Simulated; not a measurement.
# Cu4Sb4S7, a composed functional: a self-consistent calculation at fixed positions

Program: an electronic-structure code (development build), plane waves with its own PAW datasets. The cell is a crystal's, with a point defect. It was generated, and needn't be a real material.

## Input

Lengths are in Å, energies in eV and positions fractional. Keys for the starting density, mixing and convergence are left out.

```yaml
crystal:
  lattice:
    - [6.15942, 0.161758, 0.010974]
    - [0.101864, 3.879128, -0.059894]
    - [0.026405, -0.22885, 14.57716]
  atoms:
    - { symbol: Cu, position: [0.753831, 0.765073, 0.16939] }
    - { symbol: Cu, position: [0.752398, 0.271136, 0.680703] }
    - { symbol: Cu, position: [0.258026, 0.728639, 0.321732] }
    - { symbol: Cu, position: [0.242856, 0.213181, 0.825756] }
    - { symbol: Sb, position: [0.222655, 0.200493, 0.046545] }
    - { symbol: Sb, position: [0.250162, 0.782669, 0.559344] }
    - { symbol: Sb, position: [0.724731, 0.242362, 0.436756] }
    - { symbol: Sb, position: [0.745448, 0.800954, 0.944924] }
    - { symbol: S, position: [0.605864, 0.23635, 0.09087] }
    - { symbol: S, position: [0.131427, 0.271645, 0.411556] }
    - { symbol: S, position: [0.380476, 0.735175, 0.921721] }
    - { symbol: S, position: [0.152215, 0.763754, 0.17229] }
    - { symbol: S, position: [0.341801, 0.274573, 0.668166] }
    - { symbol: S, position: [0.658647, 0.750456, 0.323727] }
    - { symbol: S, position: [0.851252, 0.238685, 0.833512] }
kpoints:
  mp_grid: { grid: [3, 5, 2], shift: [0.5, 0.5, 0.5] }
magnetization:
  spin_polarized: false
scf:
  occupations: { method: fermi_dirac }
  lower_state_search: "off"
hamiltonian:
  pseudopotentials: { kind: paw }
  xc: { exchange: { rpw86: 0.18, slater: 0.82 }, correlation: vwn5 }
basis:
  ecutwfc: 420
```

## Result

- Free energy: -58016.1835 eV per cell, -3867.7456 eV per atom (its zero depends on the PAW datasets)
- Energy extrapolated to zero smearing: -58016.1634 eV per cell
- Valence electrons: 178
- k-points at the start of the run: 15
- Spin: not polarised

Electrons near each atom are the smooth valence density's integral over a sphere (radii in Å: Cu 1.40, Sb 1.40, S 1.32). The spheres may overlap, only waves up to 11 Å⁻¹ are summed, and the values aren't ionic charges.

| Atom | Electrons |
|---|---|
| Cu 1 | 18.50 |
| Cu 2 | 18.17 |
| Cu 3 | 18.47 |
| Cu 4 | 18.38 |
| Sb 5 | 13.01 |
| Sb 6 | 12.93 |
| Sb 7 | 12.95 |
| Sb 8 | 13.12 |
| S 9 | 5.35 |
| S 10 | 5.29 |
| S 11 | 5.46 |
| S 12 | 5.29 |
| S 13 | 5.31 |
| S 14 | 5.32 |
| S 15 | 5.34 |

Long-wave Fourier components of the smooth valence density, as its integral over the cell times exp(-iG·r), in electrons:

| h k l | d, Å | Re | Im |
|---|---|---|---|
| 0 0 1 | 14.572 | 7.47 | -2.90 |
| 0 0 2 | 7.286 | -6.21 | 5.44 |
| 1 0 0 | 6.153 | -3.29 | -4.04 |
| 1 0 1 | 5.678 | 2.87 | 3.99 |
| 1 0 -1 | 5.659 | -1.78 | 3.76 |
| 0 0 3 | 4.857 | 3.30 | -4.70 |
| 1 0 2 | 4.712 | 18.1 | -2.42 |
| 1 0 -2 | 4.690 | -22.2 | -2.84 |
| 0 1 0 | 3.874 | 9.63 | -3.36 |
| 1 0 3 | 3.821 | 0.65 | -4.27 |
| 1 0 -3 | 3.804 | -15.9 | 1.07 |
| 0 1 -1 | 3.773 | -40.4 | 1.24 |
| 0 1 1 | 3.715 | 57.6 | 5.38 |
| 0 0 4 | 3.643 | -22.9 | 3.26 |

This state isn't known to be the ground state.
